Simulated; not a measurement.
# O6Ga2In2, PBE: a self-consistent calculation at fixed positions

Program: an electronic-structure code (development build), plane waves with its own PAW datasets. The cell is strained, with displaced atoms. It was generated, and needn't be a real material.

## Input

Lengths are in Å, energies in eV and positions fractional. Keys for the starting density, mixing and convergence are left out.

```yaml
crystal:
  lattice:
    - [1.642795, 2.846666, -0.003881]
    - [-1.642255, 2.846355, 0.000182]
    - [-0.014777, -0.007768, 11.925194]
  atoms:
    - { symbol: O, position: [0.337753, 0.294628, 0.085473] }
    - { symbol: O, position: [0.71202, 0.644714, 0.593601] }
    - { symbol: O, position: [0.332119, 0.295596, 0.417175] }
    - { symbol: O, position: [0.701811, 0.611859, 0.910943] }
    - { symbol: O, position: [0.016857, 0.989705, 0.233835] }
    - { symbol: O, position: [0.019712, 0.022768, 0.759798] }
    - { symbol: Ga, position: [0.359702, 0.317264, 0.239595] }
    - { symbol: Ga, position: [0.655536, 0.680352, 0.739286] }
    - { symbol: In, position: [0.984749, 0.008951, 0.005228] }
    - { symbol: In, position: [0.020744, 0.982393, 0.512967] }
kpoints:
  mp_grid: { grid: [6, 6, 2], shift: [0.0, 0.0, 0.5] }
magnetization:
  spin_polarized: false
scf:
  occupations: { method: fermi_dirac, width: 0.0104 }
  lower_state_search: "off"
hamiltonian:
  pseudopotentials: { kind: paw }
  xc: pbe
basis:
  ecutwfc: 420
```

## Result

- Free energy: -22166.6391 eV per cell, -2216.6639 eV per atom (its zero depends on the PAW datasets)
- Energy extrapolated to zero smearing: -22166.6391 eV per cell
- Valence electrons: 88
- k-points at the start of the run: 36
- Spin: not polarised

Electrons near each atom are the smooth valence density's integral over a sphere (radii in Å: O 0.95, Ga 1.40, In 1.40). The spheres may overlap, only waves up to 11 Å⁻¹ are summed, and the values aren't ionic charges.

| Atom | Electrons |
|---|---|
| O 1 | 5.84 |
| O 2 | 5.87 |
| O 3 | 5.68 |
| O 4 | 5.72 |
| O 5 | 5.79 |
| O 6 | 5.79 |
| Ga 7 | 13.16 |
| Ga 8 | 13.48 |
| In 9 | 11.82 |
| In 10 | 11.75 |

Long-wave Fourier components of the smooth valence density, as the integral over the cell of the density times exp(-iG·r), in electrons:

| h k l | d, Å | Re | Im |
|---|---|---|---|
| 0 0 1 | 11.925 | 1.07 | 1.08 |
| 0 0 2 | 5.963 | -1.95 | -6.05 |
| 0 0 3 | 3.975 | -2.02 | 1.01 |
| 0 0 4 | 2.981 | 29.6 | 2.53 |
| 1 1 0 | 2.846 | 4.25 | -1.93 |
| 1 0 0 | 2.846 | 5.85 | 0.12 |
| 0 1 0 | 2.845 | 7.36 | -2.09 |
| 1 0 -1 | 2.770 | 22.2 | -1.33 |
| 1 1 -1 | 2.769 | -21.6 | 0.69 |
| 0 1 1 | 2.768 | -22.2 | -4.49 |
| 1 1 1 | 2.768 | 24.9 | 1.05 |
| 0 1 -1 | 2.767 | 22.6 | -0.87 |
| 1 0 1 | 2.766 | -21.5 | 2.61 |
| 1 0 -2 | 2.571 | 11.7 | 0.58 |

This state isn't known to be the ground state.
